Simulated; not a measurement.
# F2Zn6Ge3, PBE: a self-consistent calculation at fixed positions

Program: an electronic-structure code (development build), plane waves with its own PAW datasets. The cell is a known structure type with other elements put in, at an estimated volume. It was generated, and needn't be a real material.

## Input

Lengths are in Å, energies in eV and positions fractional. Keys for the starting density, mixing and convergence are left out.

```yaml
crystal:
  lattice:
    - [3.603619, 6.241651, 0.0]
    - [-3.603619, 6.241651, 0.0]
    - [0.0, 0.0, 3.864095]
  atoms:
    - { symbol: F, position: [0.3333, 0.3334, 0.0] }
    - { symbol: F, position: [0.6667, 0.6666, 0.0] }
    - { symbol: Zn, position: [0.7107, 0.2893, 0.5] }
    - { symbol: Zn, position: [0.2893, 0.0, 0.5] }
    - { symbol: Zn, position: [0.0, 0.7107, 0.5] }
    - { symbol: Ge, position: [0.3808, 0.6192, 0.5] }
    - { symbol: Ge, position: [0.6192, 0.0, 0.5] }
    - { symbol: Ge, position: [0.0, 0.3808, 0.5] }
    - { symbol: Zn, position: [0.1896, 0.8104, 0.0] }
    - { symbol: Zn, position: [0.8104, 0.0, 0.0] }
    - { symbol: Zn, position: [0.0, 0.1896, 0.0] }
kpoints:
  mp_grid: { grid: [3, 3, 5], shift: [0.0, 0.0, 0.0] }
magnetization:
  spin_polarized: false
scf:
  occupations: { method: fermi_dirac }
  lower_state_search: "off"
hamiltonian:
  pseudopotentials: { kind: paw }
  xc: pbe
basis:
  ecutwfc: 420
```

## Result

- Free energy: -34410.5903 eV per cell, -3128.2355 eV per atom (its zero depends on the PAW datasets)
- Energy extrapolated to zero smearing: -34410.4992 eV per cell
- Valence electrons: 128
- k-points at the start of the run: 12
- Spin: not polarised

Electrons near each atom are the smooth valence density's integral over a sphere (radii in Å: F 0.96, Zn 1.40, Ge 1.40). The spheres may overlap, only waves up to 11 Å⁻¹ are summed, and the values aren't ionic charges.

| Atom | Electrons |
|---|---|
| F 1 | 6.57 |
| F 2 | 6.57 |
| Zn 3 | 11.42 |
| Zn 4 | 11.42 |
| Zn 5 | 11.42 |
| Ge 6 | 12.99 |
| Ge 7 | 12.99 |
| Ge 8 | 12.99 |
| Zn 9 | 11.68 |
| Zn 10 | 11.68 |
| Zn 11 | 11.68 |

Long-wave Fourier components of the smooth valence density, as its integral over the cell times exp(-iG·r), in electrons:

| h k l | d, Å | Re | Im |
|---|---|---|---|
| 0 1 0 | 6.242 | 11.9 | 0.00 |
| 1 1 0 | 6.242 | 11.9 | 0.00 |
| 1 0 0 | 6.242 | 11.9 | 0.00 |
| 0 0 1 | 3.864 | -20.4 | 0.00 |
| 1 2 0 | 3.604 | -15.1 | 13.6 |
| 1 -1 0 | 3.604 | -15.1 | 13.6 |
| 2 1 0 | 3.604 | -15.1 | -13.6 |
| 0 1 1 | 3.285 | 9.71 | 0.00 |
| 0 1 -1 | 3.285 | 9.71 | 0.00 |
| 1 1 1 | 3.285 | 9.71 | 0.00 |
| 1 1 -1 | 3.285 | 9.71 | 0.00 |
| 1 0 1 | 3.285 | 9.71 | 0.00 |
| 1 0 -1 | 3.285 | 9.71 | 0.00 |
| 0 2 0 | 3.121 | -4.71 | 0.00 |

This state isn't known to be the ground state.
